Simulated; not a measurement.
# Ca9N3P3, r2SCAN: a self-consistent calculation at fixed positions

Program: an electronic-structure code (development build), plane waves with its own PAW datasets. The cell is a slab in vacuum. It was generated, and needn't be a real material.

## Input

Lengths are in Å, energies in eV and positions fractional. Keys for the starting density, mixing and convergence are left out.

```yaml
crystal:
  lattice:
    - [6.850356, 0.0, 0.0]
    - [-0.052106, -4.580155, 0.0]
    - [0.0, 0.0, 25.59377447]
  atoms:
    - { symbol: Ca, position: [0.881616, 0.489578, 0.34036641] }
    - { symbol: Ca, position: [0.362502, 0.456779, 0.4734918] }
    - { symbol: Ca, position: [0.828174, 0.468406, 0.60743262] }
    - { symbol: Ca, position: [0.351907, 0.492168, 0.33211202] }
    - { symbol: Ca, position: [0.857385, 0.537779, 0.47291913] }
    - { symbol: Ca, position: [0.323624, 0.47013, 0.60152613] }
    - { symbol: Ca, position: [0.101242, 0.957491, 0.40381818] }
    - { symbol: Ca, position: [0.620583, 0.98272, 0.53094835] }
    - { symbol: Ca, position: [0.100534, 0.998572, 0.6650029] }
    - { symbol: "N", position: [0.121493, 0.466563, 0.40822364] }
    - { symbol: "N", position: [0.609012, 0.489563, 0.53322045] }
    - { symbol: "N", position: [0.093568, 0.450474, 0.66599659] }
    - { symbol: P, position: [0.612884, 0.991262, 0.40899392] }
    - { symbol: P, position: [0.100302, 0.992226, 0.54129579] }
    - { symbol: P, position: [0.580779, 0.953578, 0.66788799] }
kpoints:
  mp_grid: { grid: [3, 4, 1], shift: [0.5, 0.5, 0.0] }
magnetization:
  spin_polarized: false
scf:
  occupations: { method: fermi_dirac }
  lower_state_search: "off"
hamiltonian:
  pseudopotentials: { kind: paw }
  xc: r2scan
efield:
  axis: 3
  dipole_correction: true
basis:
  ecutwfc: 500
```

## Result

- Free energy: -19836.3715 eV per cell, -1322.4248 eV per atom (its zero depends on the PAW datasets)
- Energy extrapolated to zero smearing: -19836.2106 eV per cell
- Valence electrons: 120
- k-points at the start of the run: 6
- Spin: not polarised

Electrons near each atom are the smooth valence density's integral over a sphere (radii in Å: Ca 1.40, N 1.02, P 1.39). The spheres may overlap, only waves up to 11 Å⁻¹ are summed, and the values aren't ionic charges.

| Atom | Electrons |
|---|---|
| Ca 1 | 8.43 |
| Ca 2 | 8.59 |
| Ca 3 | 8.52 |
| Ca 4 | 8.35 |
| Ca 5 | 8.57 |
| Ca 6 | 8.53 |
| Ca 7 | 8.64 |
| Ca 8 | 8.65 |
| Ca 9 | 8.65 |
| N 10 | 4.84 |
| N 11 | 4.88 |
| N 12 | 4.72 |
| P 13 | 4.27 |
| P 14 | 4.32 |
| P 15 | 4.06 |

Long-wave Fourier components of the smooth valence density, as its integral over the cell times exp(-iG·r), in electrons:

| h k l | d, Å | Re | Im |
|---|---|---|---|
| 0 0 1 | 25.594 | -91.2 | 2.22 |
| 0 0 2 | 12.797 | 29.4 | -2.29 |
| 0 0 3 | 8.531 | 16.3 | -0.05 |
| 1 0 0 | 6.850 | 9.20 | -6.01 |
| 1 0 1 | 6.617 | -4.71 | 1.77 |
| 1 0 -1 | 6.617 | -3.08 | 1.42 |
| 0 0 4 | 6.398 | -20.7 | 2.55 |
| 1 0 2 | 6.039 | -4.49 | 10.9 |
| 1 0 -2 | 6.039 | -10.7 | 3.87 |
| 1 0 3 | 5.341 | 9.28 | -22.7 |
| 1 0 -3 | 5.341 | 22.7 | -2.57 |
| 0 0 5 | 5.119 | -0.91 | -2.87 |
| 1 0 4 | 4.676 | -6.10 | 24.7 |
| 1 0 -4 | 4.676 | -25.0 | -3.45 |

This state isn't known to be the ground state.
